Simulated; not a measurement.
# ScKS2, PBE: a self-consistent calculation at fixed positions

Program: an electronic-structure code (development build), plane waves with its own PAW datasets. The cell is a known structure type with other elements put in, then strained and with its atoms displaced. It was generated, and needn't be a real material.

## Input

Lengths are in Å, energies in eV and positions fractional. Keys for the starting density, mixing and convergence are left out.

```yaml
crystal:
  lattice:
    - [3.838139, 0.057245, 0.101712]
    - [-1.869494, 3.395237, -0.020342]
    - [-1.714772, 1.17771, 7.011266]
  atoms:
    - { symbol: Sc, position: [0.519768, 0.510963, 0.491788] }
    - { symbol: K, position: [0.998756, 0.989472, 0.993373] }
    - { symbol: S, position: [0.23219, 0.72791, 0.708308] }
    - { symbol: S, position: [0.765053, 0.250532, 0.295868] }
kpoints:
  mp_grid: { grid: [5, 5, 3], shift: [0.0, 0.0, 0.0] }
magnetization:
  spin_polarized: false
scf:
  occupations: { method: fermi_dirac }
  lower_state_search: "off"
hamiltonian:
  pseudopotentials: { kind: paw }
  xc: pbe
basis:
  ecutwfc: 420
```

## Result

- Free energy: -5484.5564 eV per cell, -1371.1391 eV per atom (its zero depends on the PAW datasets)
- Energy extrapolated to zero smearing: -5484.5563 eV per cell
- Valence electrons: 32
- k-points at the start of the run: 38
- Spin: not polarised

Electrons near each atom are the smooth valence density's integral over a sphere (radii in Å: Sc 1.40, K 1.40, S 1.32). The spheres may overlap, only waves up to 11 Å⁻¹ are summed, and the values aren't ionic charges.

| Atom | Electrons |
|---|---|
| Sc 1 | 9.43 |
| K 2 | 7.91 |
| S 3 | 5.36 |
| S 4 | 5.40 |

Long-wave Fourier components of the smooth valence density, as its integral over the cell times exp(-iG·r), in electrons:

| h k l | d, Å | Re | Im |
|---|---|---|---|
| 0 0 1 | 7.044 | -4.64 | -0.10 |
| 0 0 2 | 3.522 | 6.90 | 1.35 |
| 1 0 0 | 3.372 | -0.51 | 0.90 |
| 0 1 0 | 3.369 | -1.71 | 0.81 |
| 0 1 1 | 3.272 | 6.29 | 0.14 |
| 1 -1 -1 | 3.246 | 0.32 | 0.10 |
| 1 -1 0 | 3.188 | 5.94 | -0.33 |
| 1 0 -1 | 3.174 | 5.95 | -1.47 |
| 1 0 1 | 2.925 | 15.9 | -0.23 |
| 0 1 -1 | 2.850 | 15.6 | -0.20 |
| 1 -1 -2 | 2.756 | 14.2 | -1.68 |
| 0 1 2 | 2.682 | 1.32 | 0.59 |
| 1 -1 1 | 2.651 | 0.11 | -0.14 |
| 1 0 -2 | 2.574 | 0.70 | 0.98 |

This state isn't known to be the ground state.
